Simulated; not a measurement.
# SmBa2SbO6, r2SCAN +U: a self-consistent calculation at fixed positions

Program: an electronic-structure code (development build), plane waves with its own PAW datasets. The cell is a slab in vacuum. It was generated, and needn't be a real material.

## Input

Lengths are in Å, energies in eV and positions fractional. Keys for the starting density, mixing and convergence are left out.

```yaml
crystal:
  lattice:
    - [6.013561, 0.0, 0.0]
    - [-3.069868, 5.339289, 0.0]
    - [0.0, 0.0, 20.81875781]
  atoms:
    - { symbol: Sm, position: [0.372636, 0.642009, 0.47145052], spin: 5.0 }
    - { symbol: Ba, position: [0.695815, 0.290153, 0.40828565] }
    - { symbol: Ba, position: [0.028719, 0.958657, 0.53127323] }
    - { symbol: Sb, position: [0.671345, 0.284345, 0.59171435] }
    - { symbol: O, position: [0.18971, 0.243626, 0.41879584] }
    - { symbol: O, position: [0.175623, 0.806143, 0.42264593] }
    - { symbol: O, position: [0.522095, 0.976909, 0.52441151] }
    - { symbol: O, position: [0.527589, 0.493557, 0.53285223] }
    - { symbol: O, position: [0.979927, 0.442703, 0.54011815] }
    - { symbol: O, position: [0.752946, 0.811941, 0.4134443] }
kpoints:
  mp_grid: { grid: [4, 4, 1], shift: [0.0, 0.0, 0.0] }
magnetization:
  spin_polarized: true
scf:
  occupations: { method: fermi_dirac }
hamiltonian:
  pseudopotentials: { kind: paw }
  xc: r2scan
  hubbard:
    sites: [{ species: Sm, l: f, u: 4.73, j: 0.93 }]
    projectors: all-electron-ortho-atomic
efield:
  axis: 3
  dipole_correction: true
basis:
  ecutwfc: 500
```

## Result

- Free energy: -30100.8655 eV per cell, -3010.0866 eV per atom (its zero depends on the PAW datasets)
- Energy extrapolated to zero smearing: -30100.8636 eV per cell
- Valence electrons: 87
- k-points at the start of the run: 10
- Spin: collinear
- Total spin moment of the cell: about 5.0 μB

Electrons near each atom are the smooth valence density's integral over a sphere (radii in Å: Sm 1.40, Ba 1.40, Sb 1.40, O 0.95). The spheres may overlap, only waves up to 11 Å⁻¹ are summed, and the values aren't ionic charges. The spin moments are the program's own, from other spheres that don't overlap.

| Atom | Electrons | Spin moment, μB |
|---|---|---|
| Sm 1 | 14.01 | 2.91 |
| Ba 2 | 7.27 | -0.01 |
| Ba 3 | 7.33 | -0.01 |
| Sb 4 | 13.16 | 0.00 |
| O 5 | 5.43 | 0.69 |
| O 6 | 5.51 | 0.52 |
| O 7 | 5.68 | 0.01 |
| O 8 | 5.67 | 0.01 |
| O 9 | 5.68 | 0.01 |
| O 10 | 5.43 | 0.68 |

Eigenvalues of the Hubbard occupation matrices (spin up; spin down):

- Sm 1 4f: 0.00 0.03 0.05 0.99 0.99 0.99 0.99; 0.01 0.01 0.02 0.02 0.03 0.05 0.99

Long-wave Fourier components of the smooth valence density, as its integral over the cell times exp(-iG·r), in electrons:

| h k l | d, Å | Re | Im |
|---|---|---|---|
| 0 0 1 | 20.819 | -78.8 | -3.43 |
| 0 0 2 | 10.409 | 57.2 | 5.41 |
| 0 0 3 | 6.940 | -29.8 | -5.00 |
| 0 1 0 | 5.339 | -6.71 | -3.19 |
| 1 -1 0 | 5.266 | -8.71 | -0.43 |
| 1 0 0 | 5.213 | -10.9 | 4.33 |
| 0 0 4 | 5.205 | 5.16 | 2.20 |
| 0 1 1 | 5.172 | 13.7 | -0.74 |
| 0 1 -1 | 5.172 | -0.97 | 2.76 |
| 1 -1 1 | 5.105 | 12.0 | -6.54 |
| 1 -1 -1 | 5.105 | 2.56 | 4.13 |
| 1 0 1 | 5.057 | 3.82 | -4.33 |
| 1 0 -1 | 5.057 | 16.4 | -0.01 |
| 0 1 2 | 4.751 | -18.0 | 7.21 |

This state isn't known to be the ground state. An open f shell has many self-consistent states, and a run often ends in a higher one.
